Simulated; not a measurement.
# Au2Sb2Ba2, PBEsol: a self-consistent calculation at fixed positions

Program: an electronic-structure code (development build), plane waves with its own PAW datasets. The cell is a known structure type with other elements put in, at an estimated volume. It was generated, and needn't be a real material.

## Input

Lengths are in Å, energies in eV and positions fractional. Keys for the starting density, mixing and convergence are left out.

```yaml
crystal:
  lattice:
    - [2.381165, 4.124294, 0.0]
    - [-2.381165, 4.124294, 0.0]
    - [0.0, 0.0, 9.035332]
  atoms:
    - { symbol: Au, position: [0.0, 0.0, 0.0] }
    - { symbol: Au, position: [0.0, 0.0, 0.5] }
    - { symbol: Sb, position: [0.3333, 0.3334, 0.75] }
    - { symbol: Sb, position: [0.6666, 0.6667, 0.25] }
    - { symbol: Ba, position: [0.3333, 0.3334, 0.25] }
    - { symbol: Ba, position: [0.6666, 0.6667, 0.75] }
kpoints:
  mp_grid: { grid: [5, 5, 2], shift: [0.0, 0.0, 0.0] }
magnetization:
  spin_polarized: false
scf:
  occupations: { method: gaussian, width: 0.0235 }
  lower_state_search: "off"
hamiltonian:
  pseudopotentials: { kind: paw }
  xc: pbesol
basis:
  ecutwfc: 420
```

## Result

- Free energy: -50552.2463 eV per cell, -8425.3744 eV per atom (its zero depends on the PAW datasets)
- Energy extrapolated to zero smearing: -50552.2448 eV per cell
- Valence electrons: 88
- k-points at the start of the run: 18
- Spin: not polarised

Electrons near each atom are the smooth valence density's integral over a sphere (radii in Å: Au 1.40, Sb 1.40, Ba 1.40). The spheres may overlap, only waves up to 11 Å⁻¹ are summed, and the values aren't ionic charges.

| Atom | Electrons |
|---|---|
| Au 1 | 17.67 |
| Au 2 | 17.67 |
| Sb 3 | 13.31 |
| Sb 4 | 13.31 |
| Ba 5 | 7.66 |
| Ba 6 | 7.66 |

Long-wave Fourier components of the smooth valence density, as its integral over the cell times exp(-iG·r), in electrons:

| h k l | d, Å | Re | Im |
|---|---|---|---|
| 0 0 2 | 4.518 | -4.75 | 0.00 |
| 0 1 0 | 4.124 | 12.8 | 0.01 |
| 1 0 0 | 4.124 | 12.8 | -0.01 |
| 1 1 0 | 4.124 | 12.8 | 0.00 |
| 0 1 1 | 3.752 | 9.78 | 0.00 |
| 0 1 -1 | 3.752 | -9.78 | 0.00 |
| 1 0 1 | 3.752 | 9.78 | 0.00 |
| 1 0 -1 | 3.752 | -9.78 | 0.00 |
| 1 1 1 | 3.752 | -9.78 | 0.00 |
| 1 1 -1 | 3.752 | 9.78 | 0.00 |
| 0 1 2 | 3.046 | 36.3 | 0.00 |
| 0 1 -2 | 3.046 | 36.3 | 0.00 |
| 1 0 2 | 3.046 | 36.3 | 0.00 |
| 1 0 -2 | 3.046 | 36.3 | 0.00 |

This state isn't known to be the ground state.
